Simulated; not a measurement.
# F6NaErRb2, PBE +U: a self-consistent calculation at fixed positions

Program: an electronic-structure code (development build), plane waves with its own PAW datasets. The cell is a known structure type with other elements put in, then strained and with its atoms displaced. It was generated, and needn't be a real material.

## Input

Lengths are in Å, energies in eV and positions fractional. Keys for the starting density, mixing and convergence are left out.

```yaml
crystal:
  lattice:
    - [-0.018626, 4.487616, 4.59333]
    - [4.488205, 0.024855, 4.549849]
    - [4.472889, 4.428819, 0.040171]
  atoms:
    - { symbol: F, position: [0.755246, 0.24253, 0.241521] }
    - { symbol: F, position: [0.249178, 0.766239, 0.228389] }
    - { symbol: F, position: [0.249368, 0.75042, 0.754853] }
    - { symbol: F, position: [0.753455, 0.25522, 0.746059] }
    - { symbol: F, position: [0.248599, 0.254686, 0.746844] }
    - { symbol: F, position: [0.75765, 0.7486, 0.244202] }
    - { symbol: Na, position: [0.503854, 0.489267, 0.496745] }
    - { symbol: Er, position: [0.001924, 0.007059, 0.998713], spin: 3.0 }
    - { symbol: Rb, position: [0.234972, 0.253137, 0.265268] }
    - { symbol: Rb, position: [0.77064, 0.731818, 0.759612] }
kpoints:
  mp_grid: { grid: [4, 4, 4], shift: [0.5, 0.5, 0.0] }
magnetization:
  spin_polarized: true
scf:
  occupations: { method: fermi_dirac, width: 0.0103 }
hamiltonian:
  pseudopotentials: { kind: paw }
  xc: pbe
  hubbard:
    projectors: atomic
    sites: [{ species: Er, l: f, u_eff: 6.99 }]
    double_counting: amf
basis:
  ecutwfc: 420
```

## Result

- Free energy: -24980.4334 eV per cell, -2498.0433 eV per atom (its zero depends on the PAW datasets)
- Energy extrapolated to zero smearing: -24980.4334 eV per cell
- Valence electrons: 91
- k-points at the start of the run: 32
- Spin: collinear
- Total spin moment of the cell: about 1.0 μB

Electrons near each atom are the smooth valence density's integral over a sphere (radii in Å: F 0.96, Na 1.40, Er 1.40, Rb 1.40). The spheres may overlap, only waves up to 11 Å⁻¹ are summed, and the values aren't ionic charges. The spin moments are the program's own, from other spheres that don't overlap.

| Atom | Electrons | Spin moment, μB |
|---|---|---|
| F 1 | 6.72 | 0.00 |
| F 2 | 6.72 | 0.00 |
| F 3 | 6.70 | 0.00 |
| F 4 | 6.70 | 0.00 |
| F 5 | 6.70 | 0.00 |
| F 6 | 6.69 | 0.00 |
| Na 7 | 8.45 | 0.00 |
| Er 8 | 19.94 | 0.99 |
| Rb 9 | 7.44 | 0.00 |
| Rb 10 | 7.44 | 0.00 |

Eigenvalues of the Hubbard occupation matrices (spin up; spin down):

- Er 8 4f: 0.01 1.00 1.00 1.00 1.00 1.00 1.00; 0.01 0.01 1.00 1.00 1.00 1.00 1.00

Long-wave Fourier components of the smooth valence density, as its integral over the cell times exp(-iG·r), in electrons:

| h k l | d, Å | Re | Im |
|---|---|---|---|
| 1 0 0 | 5.237 | 12.8 | -0.07 |
| 1 1 1 | 5.208 | 11.2 | -1.29 |
| 0 1 0 | 5.170 | 10.1 | -1.38 |
| 0 0 1 | 5.146 | 11.6 | 0.11 |
| 1 1 0 | 4.551 | 25.8 | -1.52 |
| 0 1 1 | 4.490 | 25.8 | 0.37 |
| 1 0 1 | 4.445 | 25.9 | 0.20 |
| 2 1 1 | 3.210 | 19.3 | -0.89 |
| 1 0 -1 | 3.197 | 19.2 | -0.24 |
| 1 2 1 | 3.195 | 19.2 | -1.56 |
| 1 -1 0 | 3.171 | 19.0 | -1.08 |
| 0 1 -1 | 3.151 | 19.2 | 2.89 |
| 1 1 2 | 3.147 | 19.1 | -2.15 |
| 2 1 0 | 2.752 | 5.62 | -1.04 |

This state isn't known to be the ground state. An open f shell has many self-consistent states, and a run often ends in a higher one.
